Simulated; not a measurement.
# W4Yb2, PBE: a self-consistent calculation at fixed positions

Program: an electronic-structure code (development build), plane waves with its own PAW datasets. The cell is a known structure type with other elements put in, at an estimated volume. It was generated, and needn't be a real material.

## Input

Lengths are in Å, energies in eV and positions fractional. Keys for the starting density, mixing and convergence are left out.

```yaml
crystal:
  lattice:
    - [0.0, 3.93275567, 3.93275567]
    - [3.93275567, 0.0, 3.93275567]
    - [3.93275567, 3.93275567, 0.0]
  atoms:
    - { symbol: W, position: [0.625, 0.625, 0.625], spin: 1.0 }
    - { symbol: W, position: [0.125, 0.625, 0.625], spin: 1.0 }
    - { symbol: W, position: [0.625, 0.625, 0.125], spin: 1.0 }
    - { symbol: W, position: [0.625, 0.125, 0.625], spin: 1.0 }
    - { symbol: Yb, position: [0.0, 0.0, 0.0], spin: 1.0 }
    - { symbol: Yb, position: [0.25, 0.25, 0.25], spin: 1.0 }
kpoints:
  mp_grid: { grid: [4, 4, 4], shift: [0.0, 0.0, 0.0] }
magnetization:
  spin_polarized: true
scf:
  occupations: { method: fermi_dirac }
hamiltonian:
  pseudopotentials: { kind: paw }
  xc: pbe
basis:
  ecutwfc: 420
```

## Result

- Free energy: -69127.3219 eV per cell, -11521.2203 eV per atom (its zero depends on the PAW datasets)
- Energy extrapolated to zero smearing: -69127.0934 eV per cell
- Valence electrons: 104
- k-points at the start of the run: 8
- Spin: collinear
- Total spin moment of the cell: about 0.3 μB

Electrons near each atom are the smooth valence density's integral over a sphere (radii in Å: W 1.40, Yb 1.40). The spheres may overlap, only waves up to 11 Å⁻¹ are summed, and the values aren't ionic charges. The spin moments are the program's own, from other spheres that don't overlap.

| Atom | Electrons | Spin moment, μB |
|---|---|---|
| W 1 | 12.49 | 0.00 |
| W 2 | 12.49 | 0.00 |
| W 3 | 12.49 | 0.00 |
| W 4 | 12.49 | 0.00 |
| Yb 5 | 22.10 | 0.15 |
| Yb 6 | 22.10 | 0.15 |

Long-wave Fourier components of the smooth valence density, as its integral over the cell times exp(-iG·r), in electrons:

| h k l | d, Å | Re | Im |
|---|---|---|---|
| 0 0 1 | 4.541 | 5.17 | -5.17 |
| 0 1 0 | 4.541 | 5.17 | -5.17 |
| 1 0 0 | 4.541 | 5.17 | -5.17 |
| 1 1 1 | 4.541 | 5.17 | 5.17 |
| 0 1 -1 | 2.781 | 31.3 | 0.00 |
| 1 0 -1 | 2.781 | 31.3 | 0.00 |
| 1 1 2 | 2.781 | 31.3 | 0.00 |
| 1 2 1 | 2.781 | 31.3 | 0.00 |
| 1 -1 0 | 2.781 | 31.3 | 0.00 |
| 2 1 1 | 2.781 | 31.3 | 0.00 |
| 0 1 2 | 2.372 | 21.3 | 21.3 |
| 0 2 1 | 2.372 | 21.3 | 21.3 |
| 1 0 2 | 2.372 | 21.3 | 21.3 |
| 1 1 -1 | 2.372 | 21.3 | -21.3 |

This state isn't known to be the ground state.
